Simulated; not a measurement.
# K4Sb4Mn4, r2SCAN: a self-consistent calculation at fixed positions

Program: an electronic-structure code (development build), plane waves with its own PAW datasets. The cell is strained, with displaced atoms. It was generated, and needn't be a real material.

## Input

Lengths are in Å, energies in eV and positions fractional. Keys for the starting density, mixing and convergence are left out.

```yaml
crystal:
  lattice:
    - [9.179566, 0.328434, -0.391934]
    - [0.164217, 4.498751, -0.044973]
    - [4.245983, 0.085317, 7.694233]
  atoms:
    - { symbol: K, position: [0.189279, 0.490894, 0.637546] }
    - { symbol: K, position: [0.672053, 0.485147, 0.648706] }
    - { symbol: K, position: [0.082291, 0.035902, 0.379856] }
    - { symbol: K, position: [0.596336, 0.001613, 0.33611] }
    - { symbol: Sb, position: [0.405662, 0.479204, 0.23306] }
    - { symbol: Sb, position: [0.920853, 0.516244, 0.187401] }
    - { symbol: Sb, position: [0.330537, 0.971445, 0.82031] }
    - { symbol: Sb, position: [0.865751, 0.065306, 0.812991] }
    - { symbol: Mn, position: [0.005079, 0.981259, 0.966737] }
    - { symbol: Mn, position: [0.480939, 0.007076, 0.992197] }
    - { symbol: Mn, position: [0.200093, 0.539097, 0.998221] }
    - { symbol: Mn, position: [0.75264, 0.527618, 0.015456] }
kpoints:
  mp_grid: { grid: [3, 4, 3], shift: [0.0, 0.0, 0.0] }
magnetization:
  spin_polarized: false
scf:
  occupations: { method: fermi_dirac }
  lower_state_search: "off"
hamiltonian:
  pseudopotentials: { kind: paw }
  xc: r2scan
basis:
  ecutwfc: 500
```

## Result

- Free energy: -47775.4964 eV per cell, -3981.2914 eV per atom (its zero depends on the PAW datasets)
- Energy extrapolated to zero smearing: -47775.1937 eV per cell
- Valence electrons: 156
- k-points at the start of the run: 19
- Spin: not polarised

Electrons near each atom are the smooth valence density's integral over a sphere (radii in Å: K 1.40, Sb 1.40, Mn 1.40). The spheres may overlap, only waves up to 11 Å⁻¹ are summed, and the values aren't ionic charges.

| Atom | Electrons |
|---|---|
| K 1 | 7.91 |
| K 2 | 7.86 |
| K 3 | 7.86 |
| K 4 | 7.90 |
| Sb 5 | 13.13 |
| Sb 6 | 13.33 |
| Sb 7 | 13.34 |
| Sb 8 | 13.39 |
| Mn 9 | 14.58 |
| Mn 10 | 14.10 |
| Mn 11 | 14.44 |
| Mn 12 | 14.22 |

Long-wave Fourier components of the smooth valence density, as its integral over the cell times exp(-iG·r), in electrons:

| h k l | d, Å | Re | Im |
|---|---|---|---|
| 1 0 0 | 8.210 | 7.47 | -4.17 |
| 0 0 1 | 7.868 | 54.2 | 1.30 |
| 1 0 1 | 7.624 | 9.77 | 5.19 |
| 1 0 -1 | 4.726 | 4.03 | -4.35 |
| 2 0 1 | 4.568 | 2.19 | -1.36 |
| 0 1 0 | 4.490 | -0.68 | 0.76 |
| 1 0 2 | 4.390 | 13.5 | -0.06 |
| 2 0 0 | 4.105 | 2.33 | 14.5 |
| 1 1 0 | 4.064 | 1.77 | -2.61 |
| 1 1 1 | 3.959 | 2.01 | 8.73 |
| 0 0 2 | 3.934 | 8.04 | 9.76 |
| 0 1 -1 | 3.925 | 1.96 | -17.6 |
| 0 1 1 | 3.874 | 4.88 | 31.1 |
| 1 -1 0 | 3.825 | -5.92 | -2.96 |

This state isn't known to be the ground state.
